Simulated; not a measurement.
# Ni3Al3La3, PBE: a self-consistent calculation at fixed positions

Program: an electronic-structure code (development build), plane waves with its own PAW datasets. The cell is disordered. It was generated, and needn't be a real material.

## Input

Lengths are in Å, energies in eV and positions fractional. Keys for the starting density, mixing and convergence are left out.

```yaml
crystal:
  lattice:
    - [5.529278, 1.272621, 1.141554]
    - [-3.923136, 5.518237, -1.575741]
    - [-0.856383, -0.106413, 4.995132]
  atoms:
    - { symbol: Ni, position: [0.997516, 0.249691, 0.801491] }
    - { symbol: Al, position: [0.035325, 0.560235, 0.605222] }
    - { symbol: Al, position: [0.651975, 0.328659, 0.96908] }
    - { symbol: Al, position: [0.452751, 0.867432, 0.595222] }
    - { symbol: Ni, position: [0.706882, 0.13282, 0.345623] }
    - { symbol: Ni, position: [0.858266, 0.803064, 0.850351] }
    - { symbol: La, position: [0.069384, 0.95838, 0.374407] }
    - { symbol: La, position: [0.360733, 0.674734, 0.057852] }
    - { symbol: La, position: [0.516306, 0.446664, 0.502468] }
kpoints:
  mp_grid: { grid: [4, 3, 4], shift: [0.5, 0.0, 0.5] }
magnetization:
  spin_polarized: false
scf:
  occupations: { method: fermi_dirac }
  lower_state_search: "off"
hamiltonian:
  pseudopotentials: { kind: paw }
  xc: pbe
basis:
  ecutwfc: 420
```

## Result

- Free energy: -37880.9713 eV per cell, -4208.9968 eV per atom (its zero depends on the PAW datasets)
- Energy extrapolated to zero smearing: -37880.8577 eV per cell
- Valence electrons: 96
- k-points at the start of the run: 24
- Spin: not polarised

Electrons near each atom are the smooth valence density's integral over a sphere (radii in Å: Ni 1.38, Al 1.40, La 1.40). The spheres may overlap, only waves up to 11 Å⁻¹ are summed, and the values aren't ionic charges.

| Atom | Electrons |
|---|---|
| Ni 1 | 17.51 |
| Al 2 | 2.41 |
| Al 3 | 2.10 |
| Al 4 | 2.38 |
| Ni 5 | 17.56 |
| Ni 6 | 17.56 |
| La 7 | 8.37 |
| La 8 | 8.48 |
| La 9 | 8.52 |

Long-wave Fourier components of the smooth valence density, as its integral over the cell times exp(-iG·r), in electrons:

| h k l | d, Å | Re | Im |
|---|---|---|---|
| 0 1 0 | 6.275 | 11.5 | -5.87 |
| 1 0 0 | 5.277 | 15.6 | 20.9 |
| 1 -1 0 | 5.230 | 6.12 | 16.0 |
| 0 0 1 | 5.013 | -1.30 | 9.74 |
| 0 1 -1 | 4.229 | -0.23 | 22.3 |
| 1 -1 1 | 3.789 | 1.60 | 25.4 |
| 1 0 -1 | 3.698 | 11.2 | -25.4 |
| 0 1 1 | 3.664 | -8.04 | 5.63 |
| 1 0 1 | 3.574 | 10.0 | 19.6 |
| 1 -1 -1 | 3.470 | 12.3 | -13.0 |
| 1 1 0 | 3.409 | 14.4 | 9.01 |
| 1 -2 0 | 3.371 | -22.5 | -19.4 |
| 0 2 0 | 3.137 | -21.6 | -3.27 |
| 1 -2 1 | 2.990 | 12.2 | -12.0 |

This state isn't known to be the ground state.
